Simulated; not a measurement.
# Yb2Co4, PBE: a self-consistent calculation at fixed positions

Program: an electronic-structure code (development build), plane waves with its own PAW datasets. The cell is strained, with displaced atoms. It was generated, and needn't be a real material.

## Input

Lengths are in Å, energies in eV and positions fractional. Keys for the starting density, mixing and convergence are left out.

```yaml
crystal:
  lattice:
    - [-0.167365, 3.597163, 3.725389]
    - [3.565585, -0.058334, 3.616358]
    - [3.562269, 3.484816, -0.055018]
  atoms:
    - { symbol: Yb, position: [0.000334, 0.077016, 0.949164] }
    - { symbol: Yb, position: [0.25926, 0.227659, 0.276527] }
    - { symbol: Co, position: [0.662683, 0.604517, 0.669291] }
    - { symbol: Co, position: [0.152978, 0.604039, 0.635397] }
    - { symbol: Co, position: [0.683108, 0.620215, 0.167142] }
    - { symbol: Co, position: [0.660365, 0.040273, 0.589655] }
kpoints:
  mp_grid: { grid: [4, 4, 4], shift: [0.0, 0.0, 0.0] }
magnetization:
  spin_polarized: false
scf:
  occupations: { method: fermi_dirac }
  lower_state_search: "off"
hamiltonian:
  pseudopotentials: { kind: paw }
  xc: pbe
basis:
  ecutwfc: 420
```

## Result

- Free energy: -48092.9644 eV per cell, -8015.4941 eV per atom (its zero depends on the PAW datasets)
- Energy extrapolated to zero smearing: -48092.6688 eV per cell
- Valence electrons: 116
- k-points at the start of the run: 36
- Spin: not polarised

Electrons near each atom are the smooth valence density's integral over a sphere (radii in Å: Yb 1.40, Co 1.39). The spheres may overlap, only waves up to 11 Å⁻¹ are summed, and the values aren't ionic charges.

| Atom | Electrons |
|---|---|
| Yb 1 | 22.29 |
| Yb 2 | 22.22 |
| Co 3 | 17.04 |
| Co 4 | 16.63 |
| Co 5 | 16.60 |
| Co 6 | 16.92 |

Long-wave Fourier components of the smooth valence density, as the integral over the cell of the density times exp(-iG·r), in electrons:

| h k l | d, Å | Re | Im |
|---|---|---|---|
| 1 0 0 | 4.349 | 5.46 | 6.60 |
| 0 1 0 | 4.183 | 0.30 | -4.22 |
| 0 0 1 | 4.171 | -6.45 | 5.70 |
| 1 1 1 | 4.091 | 4.83 | -4.07 |
| 1 1 0 | 3.695 | -11.7 | -9.89 |
| 0 1 1 | 3.642 | -7.61 | -6.43 |
| 1 0 1 | 3.567 | 4.16 | 8.43 |
| 1 0 -1 | 2.653 | 28.3 | -5.27 |
| 1 -1 0 | 2.610 | 29.9 | 6.86 |
| 2 1 1 | 2.584 | 26.4 | -0.55 |
| 0 1 -1 | 2.550 | 24.1 | -6.21 |
| 1 2 1 | 2.538 | 30.7 | -21.0 |
| 1 1 2 | 2.491 | 31.4 | 19.9 |
| 2 1 0 | 2.264 | 33.7 | 10.1 |

This state isn't known to be the ground state. Spin polarisation was switched off, and a magnetic state may lie much lower.
